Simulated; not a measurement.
# H4Fe8C4, PBE: a self-consistent calculation at fixed positions

Program: an electronic-structure code (development build), plane waves with its own PAW datasets. The cell is a known structure type with other elements put in, then strained and with its atoms displaced. It was generated, and needn't be a real material.

## Input

Lengths are in Å, energies in eV and positions fractional. Keys for the starting density, mixing and convergence are left out.

```yaml
crystal:
  lattice:
    - [-0.1218, 4.060259, 4.225837]
    - [4.143406, 0.013899, 4.090137]
    - [4.251504, 4.032657, -0.094199]
  atoms:
    - { symbol: H, position: [0.018615, 0.967684, 0.004861] }
    - { symbol: H, position: [0.52702, 0.989278, 0.001481] }
    - { symbol: H, position: [0.982329, 0.008692, 0.503814] }
    - { symbol: H, position: [0.982823, 0.513369, 0.998231] }
    - { symbol: Fe, position: [0.265928, 0.240277, 0.245474] }
    - { symbol: Fe, position: [0.228187, 0.757536, 0.750381] }
    - { symbol: Fe, position: [0.238808, 0.26842, 0.74116] }
    - { symbol: Fe, position: [0.734412, 0.265357, 0.752909] }
    - { symbol: Fe, position: [0.759001, 0.260813, 0.233416] }
    - { symbol: Fe, position: [0.722901, 0.762368, 0.747636] }
    - { symbol: Fe, position: [0.243506, 0.744979, 0.23321] }
    - { symbol: Fe, position: [0.767952, 0.749389, 0.23334] }
    - { symbol: C, position: [0.510109, 0.517827, 0.469029] }
    - { symbol: C, position: [0.995015, 0.501165, 0.50757] }
    - { symbol: C, position: [0.523437, 0.49291, 0.986852] }
    - { symbol: C, position: [0.514153, 0.003221, 0.506383] }
kpoints:
  mp_grid: { grid: [4, 4, 4], shift: [0.0, 0.0, 0.5] }
magnetization:
  spin_polarized: false
scf:
  occupations: { method: fermi_dirac }
  lower_state_search: "off"
hamiltonian:
  pseudopotentials: { kind: paw }
  xc: pbe
basis:
  ecutwfc: 420
```

## Result

- Free energy: -36903.1274 eV per cell, -2306.4455 eV per atom (its zero depends on the PAW datasets)
- Energy extrapolated to zero smearing: -36902.6473 eV per cell
- Valence electrons: 148
- k-points at the start of the run: 32
- Spin: not polarised

Electrons near each atom are the smooth valence density's integral over a sphere (radii in Å: H 0.66, Fe 1.40, C 1.06). The spheres may overlap, only waves up to 11 Å⁻¹ are summed, and the values aren't ionic charges.

| Atom | Electrons |
|---|---|
| H 1 | 0.62 |
| H 2 | 0.60 |
| H 3 | 0.59 |
| H 4 | 0.61 |
| Fe 5 | 15.68 |
| Fe 6 | 15.62 |
| Fe 7 | 15.82 |
| Fe 8 | 15.93 |
| Fe 9 | 15.93 |
| Fe 10 | 16.20 |
| Fe 11 | 15.86 |
| Fe 12 | 15.88 |
| C 13 | 3.70 |
| C 14 | 3.77 |
| C 15 | 3.85 |
| C 16 | 3.79 |

Long-wave Fourier components of the smooth valence density, as its integral over the cell times exp(-iG·r), in electrons:

| h k l | d, Å | Re | Im |
|---|---|---|---|
| 1 0 0 | 4.914 | -4.13 | 1.17 |
| 0 0 1 | 4.870 | -0.73 | 0.12 |
| 1 1 1 | 4.734 | 7.79 | -0.35 |
| 0 1 0 | 4.712 | -6.57 | 0.58 |
| 0 1 1 | 4.254 | -0.21 | 0.95 |
| 1 1 0 | 4.200 | -0.06 | 1.45 |
| 1 0 1 | 4.039 | 0.16 | -0.21 |
| 1 0 -1 | 3.073 | 0.19 | 3.16 |
| 1 -1 0 | 2.933 | -0.40 | -3.11 |
| 2 1 1 | 2.926 | -0.34 | 0.98 |
| 1 1 2 | 2.925 | 0.37 | 0.12 |
| 1 2 1 | 2.911 | -0.31 | 3.30 |
| 0 1 -1 | 2.897 | -0.07 | 1.38 |
| 1 -1 -1 | 2.593 | 4.66 | -0.80 |

This state isn't known to be the ground state.
